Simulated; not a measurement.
# LaH3F2, HSE06: a self-consistent calculation at fixed positions

Program: an electronic-structure code (development build), plane waves with its own PAW datasets. The system is an isolated atom, molecule or cluster in a periodic box.

## Input

Lengths are in Å, energies in eV and positions fractional. Keys for the starting density, mixing and convergence are left out.

```yaml
crystal:
  lattice:
    - [13.611642, 0.0, 0.0]
    - [0.0, 12.62479, 0.0]
    - [0.0, 0.0, 12.311106]
  atoms:
    - { symbol: La, position: [0.507841986, 0.51430133, 0.450676745] }
    - { symbol: H, position: [0.471448819, 0.654143948, 0.354668387] }
    - { symbol: H, position: [0.502703574, 0.529251658, 0.645331613] }
    - { symbol: H, position: [0.528239283, 0.345856052, 0.37648249] }
    - { symbol: F, position: [0.679218725, 0.548805469, 0.456491477] }
    - { symbol: F, position: [0.320781275, 0.475494671, 0.464025796] }
kpoints:
  mp_grid: { grid: [1, 1, 1], shift: [0, 0, 0] }
magnetization:
  spin_polarized: false
scf:
  occupations: { method: cold, width: 0.0181 }
hamiltonian:
  pseudopotentials: { kind: paw }
  xc: hse06
basis:
  ecutwfc: 420
```

## Result

- Free energy: -7912.9862 eV per cell, -1318.8310 eV per atom (its zero depends on the PAW datasets)
- Valence electrons: 28
- k-points at the start of the run: 1
- Spin: not polarised

Electrons near each atom are the smooth valence density's integral over a sphere (radii in Å: La 1.40, H 0.66, F 0.96). The spheres may overlap, only waves up to 11 Å⁻¹ are summed, and the values aren't ionic charges.

| Atom | Electrons |
|---|---|
| La 1 | 8.01 |
| H 2 | 0.53 |
| H 3 | 0.49 |
| H 4 | 0.51 |
| F 5 | 6.66 |
| F 6 | 6.60 |

Long-wave Fourier components of the smooth valence density, as its integral over the cell times exp(-iG·r), in electrons:

| h k l | d, Å | Re | Im |
|---|---|---|---|
| 1 0 0 | 13.612 | -18.7 | 0.47 |
| 0 1 0 | 12.625 | -25.7 | 2.09 |
| 0 0 1 | 12.311 | -25.1 | -7.17 |
| 1 1 0 | 9.256 | 14.2 | -1.63 |
| 1 -1 0 | 9.256 | 19.6 | 1.19 |
| 1 0 1 | 9.130 | 16.7 | 4.52 |
| 1 0 -1 | 9.130 | 15.9 | -5.26 |
| 0 1 1 | 8.814 | 23.8 | 4.40 |
| 0 1 -1 | 8.814 | 22.7 | -7.94 |
| 1 1 1 | 7.398 | -12.9 | -2.22 |
| 1 1 -1 | 7.398 | -11.6 | 4.76 |
| 1 -1 1 | 7.398 | -17.7 | -5.59 |
| 1 -1 -1 | 7.398 | -17.6 | 3.56 |
| 2 0 0 | 6.806 | 1.81 | -0.82 |

This state isn't known to be the ground state.
